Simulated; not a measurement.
# Cd2Cu2F8, a composed functional: a self-consistent calculation at fixed positions

Program: an electronic-structure code (development build), plane waves with its own PAW datasets. The cell is a slab in vacuum. It was generated, and needn't be a real material.

## Input

Lengths are in Å, energies in eV and positions fractional. Keys for the starting density, mixing and convergence are left out.

```yaml
crystal:
  lattice:
    - [6.481037, 0.0, 0.0]
    - [1.840363, -6.203176, 0.0]
    - [0.0, 0.0, 19.57047964]
  atoms:
    - { symbol: Cd, position: [0.602097, 0.90412, 0.46804116] }
    - { symbol: Cd, position: [0.079282, 0.407414, 0.46222348] }
    - { symbol: Cu, position: [0.090767, 0.902953, 0.56237289] }
    - { symbol: Cu, position: [0.603609, 0.411941, 0.56272226] }
    - { symbol: F, position: [0.453538, 0.298173, 0.43432763] }
    - { symbol: F, position: [0.649605, 0.076421, 0.56521271] }
    - { symbol: F, position: [0.973604, 0.763844, 0.49523827] }
    - { symbol: F, position: [0.306089, 0.46758, 0.56567237] }
    - { symbol: F, position: [0.527908, 0.72368, 0.56538135] }
    - { symbol: F, position: [0.221509, 0.030037, 0.49156023] }
    - { symbol: F, position: [0.903709, 0.350593, 0.56284465] }
    - { symbol: F, position: [0.720814, 0.532151, 0.43887661] }
kpoints:
  mp_grid: { grid: [3, 3, 1], shift: [0.0, 0.5, 0.0] }
magnetization:
  spin_polarized: false
scf:
  occupations: { method: fermi_dirac }
  lower_state_search: "off"
hamiltonian:
  pseudopotentials: { kind: paw }
  xc: { exchange: { b88: 0.21, rpw86: 0.79 }, correlation: pbe }
efield:
  axis: 3
  dipole_correction: true
  amplitude: 0.149
basis:
  ecutwfc: 420
```

## Result

- Free energy: -36399.0780 eV per cell, -3033.2565 eV per atom (its zero depends on the PAW datasets)
- Energy extrapolated to zero smearing: -36398.9585 eV per cell
- Valence electrons: 134
- k-points at the start of the run: 5
- Spin: not polarised

Electrons near each atom are the smooth valence density's integral over a sphere (radii in Å: Cd 1.40, Cu 1.40, F 0.96). The spheres may overlap, only waves up to 11 Å⁻¹ are summed, and the values aren't ionic charges.

| Atom | Electrons |
|---|---|
| Cd 1 | 18.39 |
| Cd 2 | 18.40 |
| Cu 3 | 18.28 |
| Cu 4 | 18.75 |
| F 5 | 6.58 |
| F 6 | 6.61 |
| F 7 | 6.69 |
| F 8 | 6.63 |
| F 9 | 6.62 |
| F 10 | 6.67 |
| F 11 | 6.65 |
| F 12 | 6.61 |

Long-wave Fourier components of the smooth valence density, as its integral over the cell times exp(-iG·r), in electrons:

| h k l | d, Å | Re | Im |
|---|---|---|---|
| 0 0 1 | 19.570 | -126 | 10.9 |
| 0 0 2 | 9.785 | 103 | -18.8 |
| 0 0 3 | 6.524 | -69.3 | 21.7 |
| 1 0 0 | 6.213 | -5.23 | 6.59 |
| 0 1 0 | 6.203 | -7.98 | -1.89 |
| 1 0 1 | 5.922 | 3.56 | -6.57 |
| 1 0 -1 | 5.922 | 4.59 | -5.10 |
| 0 1 1 | 5.913 | 5.31 | 2.20 |
| 0 1 -1 | 5.913 | 7.94 | 0.11 |
| 1 0 2 | 5.245 | -0.02 | 5.08 |
| 1 0 -2 | 5.245 | -1.82 | 2.37 |
| 0 1 2 | 5.239 | -0.55 | -1.01 |
| 0 1 -2 | 5.239 | -5.19 | 2.73 |
| 1 1 0 | 5.189 | -1.09 | -1.85 |

This state isn't known to be the ground state.
